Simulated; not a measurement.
# Cs2O4Cu6, r2SCAN: a self-consistent calculation at fixed positions

Program: an electronic-structure code (development build), plane waves with its own PAW datasets. The cell matches entry 1534985 of the Crystallography Open Database, at 0.964 times its volume per atom.

## Input

Lengths are in Å, energies in eV and positions fractional. Keys for the starting density, mixing and convergence are left out.

```yaml
crystal:
  lattice:
    - [2.59271738, 4.4907149, 0.0]
    - [-2.59271738, 4.4907149, 5.37507351]
    - [5.18543476, 0.0, 5.37507351]
  atoms:
    - { symbol: Cs, position: [0.25, 0.75, 0.75] }
    - { symbol: Cs, position: [0.75, 0.25, 0.25] }
    - { symbol: O, position: [0.405, 0.2617, 0.9283] }
    - { symbol: O, position: [0.905, 0.7617, 0.4283] }
    - { symbol: O, position: [0.095, 0.2383, 0.5717] }
    - { symbol: O, position: [0.595, 0.7383, 0.0717] }
    - { symbol: Cu, position: [0.0, 0.5, 0.5] }
    - { symbol: Cu, position: [0.5, 0.0, 0.0] }
    - { symbol: Cu, position: [0.25, 0.75, 0.25] }
    - { symbol: Cu, position: [0.75, 0.25, 0.75] }
    - { symbol: Cu, position: [0.25, 0.25, 0.75] }
    - { symbol: Cu, position: [0.75, 0.75, 0.25] }
kpoints:
  mp_grid: { grid: [4, 3, 3], shift: [0.0, 0.0, 0.0] }
magnetization:
  spin_polarized: true
scf:
  occupations: { method: fermi_dirac }
hamiltonian:
  pseudopotentials: { kind: paw }
  xc: r2scan
basis:
  ecutwfc: 500
```

## Result

- Free energy: -53432.9604 eV per cell, -4452.7467 eV per atom (its zero depends on the PAW datasets)
- Energy extrapolated to zero smearing: -53432.9603 eV per cell
- Valence electrons: 156
- k-points at the start of the run: 19
- Spin: collinear, with every site's spin moment under 0.01 μB

Electrons near each atom are the smooth valence density's integral over a sphere (radii in Å: Cs 1.40, O 0.95, Cu 1.40). The spheres may overlap, only waves up to 11 Å⁻¹ are summed, and the values aren't ionic charges.

| Atom | Electrons |
|---|---|
| Cs 1 | 6.73 |
| Cs 2 | 6.73 |
| O 3 | 5.76 |
| O 4 | 5.76 |
| O 5 | 5.76 |
| O 6 | 5.76 |
| Cu 7 | 19.30 |
| Cu 8 | 19.30 |
| Cu 9 | 19.30 |
| Cu 10 | 19.30 |
| Cu 11 | 19.30 |
| Cu 12 | 19.30 |

Long-wave Fourier components of the smooth valence density, as its integral over the cell times exp(-iG·r), in electrons:

| h k l | d, Å | Re | Im |
|---|---|---|---|
| 0 1 1 | 5.375 | 99.5 | 0.00 |
| 0 1 -1 | 4.491 | -33.4 | 0.00 |
| 1 1 0 | 4.491 | -33.4 | 0.00 |
| 1 0 1 | 4.491 | -33.4 | 0.00 |
| 0 0 2 | 3.446 | -26.2 | 0.00 |
| 0 2 0 | 3.446 | -57.4 | 0.00 |
| 1 0 -1 | 3.446 | -57.4 | 0.00 |
| 1 2 1 | 3.446 | -26.2 | 0.00 |
| 1 1 2 | 3.446 | -57.4 | 0.00 |
| 1 -1 0 | 3.446 | -26.2 | 0.00 |
| 0 2 2 | 2.688 | 75.3 | 0.00 |
| 1 2 -1 | 2.593 | -6.98 | 0.00 |
| 1 -1 2 | 2.593 | -6.98 | 0.00 |
| 2 1 1 | 2.593 | -6.98 | 0.00 |

This state isn't known to be the ground state.
